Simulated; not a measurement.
# Ba2CoO6W, PBE +U: a self-consistent calculation at fixed positions

Program: an electronic-structure code (development build), plane waves with its own PAW datasets. The cell is disordered. It was generated, and needn't be a real material.

## Input

Lengths are in Å, energies in eV and positions fractional. Keys for the starting density, mixing and convergence are left out.

```yaml
crystal:
  lattice:
    - [5.149617, -0.467492, -0.128877]
    - [0.296179, 5.786318, 0.014997]
    - [0.512837, -0.24676, 4.995525]
  atoms:
    - { symbol: Ba, position: [0.574515, 0.829289, 0.042151] }
    - { symbol: Ba, position: [0.039799, 0.760649, 0.505339] }
    - { symbol: Co, position: [0.87911, 0.211526, 0.772862], spin: 3.0 }
    - { symbol: O, position: [0.26019, 0.165655, 0.158473] }
    - { symbol: O, position: [0.524541, 0.282043, 0.981114] }
    - { symbol: O, position: [0.936729, 0.188762, 0.234146] }
    - { symbol: O, position: [0.188356, 0.193864, 0.491385] }
    - { symbol: O, position: [0.420666, 0.043272, 0.636926] }
    - { symbol: O, position: [0.310267, 0.454846, 0.181491] }
    - { symbol: W, position: [0.521444, 0.446444, 0.5659], spin: 1.0 }
kpoints:
  mp_grid: { grid: [4, 3, 4], shift: [0.5, 0.0, 0.5] }
magnetization:
  spin_polarized: true
scf:
  occupations: { method: gaussian, width: 0.0759 }
  lower_state_search: "off"
hamiltonian:
  pseudopotentials: { kind: paw }
  xc: pbe
  hubbard:
    projectors: all-electron-ortho-atomic
    sites:
      - { species: Co, l: d, u_eff: 5.22 }
      - { species: W, l: d, u_eff: 1.71 }
basis:
  ecutwfc: 420
```

## Result

- Free energy: -30790.1716 eV per cell, -3079.0172 eV per atom (its zero depends on the PAW datasets)
- Energy extrapolated to zero smearing: -30790.1652 eV per cell
- Valence electrons: 87
- k-points at the start of the run: 24
- Spin: collinear
- Total spin moment of the cell: about 4.8 μB

Electrons near each atom are the smooth valence density's integral over a sphere (radii in Å: Ba 1.40, Co 1.39, O 0.95, W 1.40). The spheres may overlap, only waves up to 11 Å⁻¹ are summed, and the values aren't ionic charges. The spin moments are the program's own, from other spheres that don't overlap.

| Atom | Electrons | Spin moment, μB |
|---|---|---|
| Ba 1 | 7.49 | 0.05 |
| Ba 2 | 7.51 | 0.09 |
| Co 3 | 16.38 | 1.94 |
| O 4 | 5.52 | -0.42 |
| O 5 | 5.57 | -0.21 |
| O 6 | 5.45 | -0.12 |
| O 7 | 5.57 | -0.06 |
| O 8 | 5.51 | 0.10 |
| O 9 | 5.56 | -0.42 |
| W 10 | 12.18 | 1.78 |

Long-wave Fourier components of the smooth valence density, as its integral over the cell times exp(-iG·r), in electrons:

| h k l | d, Å | Re | Im |
|---|---|---|---|
| 0 1 0 | 5.785 | 2.45 | -28.8 |
| 1 0 0 | 5.152 | -4.95 | -1.67 |
| 0 0 1 | 5.008 | -5.91 | 7.49 |
| 1 -1 0 | 3.919 | 8.72 | 6.14 |
| 0 1 -1 | 3.860 | -3.44 | -5.84 |
| 1 1 0 | 3.780 | 11.1 | -4.61 |
| 1 0 1 | 3.743 | -17.7 | 6.92 |
| 0 1 1 | 3.717 | 11.4 | 0.32 |
| 1 0 -1 | 3.456 | 10.6 | 4.62 |
| 1 -1 1 | 3.224 | -5.43 | -1.27 |
| 1 1 1 | 3.067 | 1.87 | 11.6 |
| 1 1 -1 | 2.969 | -7.73 | -10.0 |
| 1 -1 -1 | 2.964 | -5.26 | 20.5 |
| 0 2 0 | 2.893 | -14.8 | -5.96 |

This state isn't known to be the ground state.
